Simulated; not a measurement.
# Ru2Ce2Si2, PBE: a self-consistent calculation at fixed positions

Program: an electronic-structure code (development build), plane waves with its own PAW datasets. The cell is strained, with displaced atoms. It was generated, and needn't be a real material.

## Input

Lengths are in Å, energies in eV and positions fractional. Keys for the starting density, mixing and convergence are left out.

```yaml
crystal:
  lattice:
    - [4.097494, 0.010445, -0.001399]
    - [0.010445, 4.117821, 0.025329]
    - [-0.002298, 0.041606, 6.75044]
  atoms:
    - { symbol: Ru, position: [0.7367, 0.268237, 0.013493] }
    - { symbol: Ru, position: [0.26506, 0.754636, 0.986634] }
    - { symbol: Ce, position: [0.26886, 0.236634, 0.674339] }
    - { symbol: Ce, position: [0.779958, 0.743605, 0.300826] }
    - { symbol: Si, position: [0.264506, 0.284366, 0.183583] }
    - { symbol: Si, position: [0.729692, 0.754326, 0.840364] }
kpoints:
  mp_grid: { grid: [5, 5, 3], shift: [0.5, 0.0, 0.5] }
magnetization:
  spin_polarized: false
scf:
  occupations: { method: fermi_dirac }
  lower_state_search: "off"
hamiltonian:
  pseudopotentials: { kind: paw }
  xc: pbe
basis:
  ecutwfc: 420
```

## Result

- Free energy: -26183.5569 eV per cell, -4363.9262 eV per atom (its zero depends on the PAW datasets)
- Energy extrapolated to zero smearing: -26183.3791 eV per cell
- Valence electrons: 64
- k-points at the start of the run: 38
- Spin: not polarised

Electrons near each atom are the smooth valence density's integral over a sphere (radii in Å: Ru 1.40, Ce 1.40, Si 1.40). The spheres may overlap, only waves up to 11 Å⁻¹ are summed, and the values aren't ionic charges.

| Atom | Electrons |
|---|---|
| Ru 1 | 15.74 |
| Ru 2 | 15.77 |
| Ce 3 | 9.42 |
| Ce 4 | 9.53 |
| Si 5 | 4.04 |
| Si 6 | 4.29 |

Long-wave Fourier components of the smooth valence density, as its integral over the cell times exp(-iG·r), in electrons:

| h k l | d, Å | Re | Im |
|---|---|---|---|
| 0 0 1 | 6.750 | 24.2 | -0.83 |
| 0 1 0 | 4.117 | -1.15 | 0.16 |
| 1 0 0 | 4.098 | -2.18 | -0.06 |
| 0 1 1 | 3.535 | 4.80 | 2.34 |
| 1 0 -1 | 3.504 | -11.7 | 2.80 |
| 1 0 1 | 3.502 | 7.39 | -0.65 |
| 0 1 -1 | 3.496 | -7.15 | -0.04 |
| 0 0 2 | 3.375 | 11.5 | -0.96 |
| 1 1 0 | 2.912 | 8.24 | -0.47 |
| 1 -1 0 | 2.897 | -8.24 | -2.74 |
| 1 1 1 | 2.682 | 20.1 | -1.33 |
| 1 -1 -1 | 2.671 | -18.7 | -0.22 |
| 1 1 -1 | 2.666 | 18.4 | -1.70 |
| 1 -1 1 | 2.653 | -19.3 | -0.72 |

This state isn't known to be the ground state.
